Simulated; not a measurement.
# SmO6MoBa2, PBE: a self-consistent calculation at fixed positions

Program: an electronic-structure code (development build), plane waves with its own PAW datasets. The cell matches entry 4002377 of the Crystallography Open Database, at 1.009 times its volume per atom.

## Input

Lengths are in Å, energies in eV and positions fractional. Keys for the starting density, mixing and convergence are left out.

```yaml
crystal:
  lattice:
    - [0.0, 6.008193, 0.0]
    - [6.008193, 0.0, 0.0]
    - [3.004096, 3.004096, -4.263386]
  atoms:
    - { symbol: Sm, position: [0.5, 0.5, 0.0] }
    - { symbol: O, position: [0.232, 0.232, 0.536] }
    - { symbol: O, position: [0.768, 0.768, 0.464] }
    - { symbol: Mo, position: [0.0, 0.0, 0.0] }
    - { symbol: Ba, position: [0.75, 0.25, 0.5] }
    - { symbol: Ba, position: [0.25, 0.75, 0.5] }
    - { symbol: O, position: [0.2341, 0.2341, 0.0] }
    - { symbol: O, position: [0.2341, 0.7659, 0.0] }
    - { symbol: O, position: [0.7659, 0.7659, 0.0] }
    - { symbol: O, position: [0.7659, 0.2341, 0.0] }
kpoints:
  mp_grid: { grid: [4, 4, 4], shift: [0.0, 0.0, 0.5] }
magnetization:
  spin_polarized: false
scf:
  occupations: { method: fermi_dirac }
  lower_state_search: "off"
hamiltonian:
  pseudopotentials: { kind: paw }
  xc: pbe
basis:
  ecutwfc: 420
```

## Result

- Free energy: -28512.3494 eV per cell, -2851.2349 eV per atom (its zero depends on the PAW datasets)
- Energy extrapolated to zero smearing: -28511.9596 eV per cell
- Valence electrons: 86
- k-points at the start of the run: 11
- Spin: not polarised

Electrons near each atom are the smooth valence density's integral over a sphere (radii in Å: Sm 1.40, O 0.95, Mo 1.40, Ba 1.40). The spheres may overlap, only waves up to 11 Å⁻¹ are summed, and the values aren't ionic charges.

| Atom | Electrons |
|---|---|
| Sm 1 | 13.97 |
| O 2 | 5.68 |
| O 3 | 5.68 |
| Mo 4 | 13.29 |
| Ba 5 | 7.35 |
| Ba 6 | 7.35 |
| O 7 | 5.68 |
| O 8 | 5.68 |
| O 9 | 5.68 |
| O 10 | 5.68 |

Long-wave Fourier components of the smooth valence density, as its integral over the cell times exp(-iG·r), in electrons:

| h k l | d, Å | Re | Im |
|---|---|---|---|
| 0 1 0 | 4.911 | 1.89 | 0.00 |
| 0 1 1 | 4.911 | 1.89 | 0.00 |
| 1 0 0 | 4.911 | 1.89 | 0.00 |
| 1 0 1 | 4.911 | 1.89 | 0.00 |
| 0 0 1 | 4.263 | 21.0 | 0.00 |
| 1 1 1 | 4.248 | 20.9 | 0.00 |
| 1 -1 0 | 4.248 | 20.9 | 0.00 |
| 1 1 0 | 3.009 | 14.5 | 0.00 |
| 1 1 2 | 3.009 | 14.5 | 0.00 |
| 1 -1 1 | 3.009 | 14.5 | 0.00 |
| 1 -1 -1 | 3.009 | 14.5 | 0.00 |
| 0 2 1 | 3.004 | 14.4 | 0.00 |
| 2 0 1 | 3.004 | 14.4 | 0.00 |
| 0 1 2 | 2.569 | -2.11 | 0.00 |

This state isn't known to be the ground state.
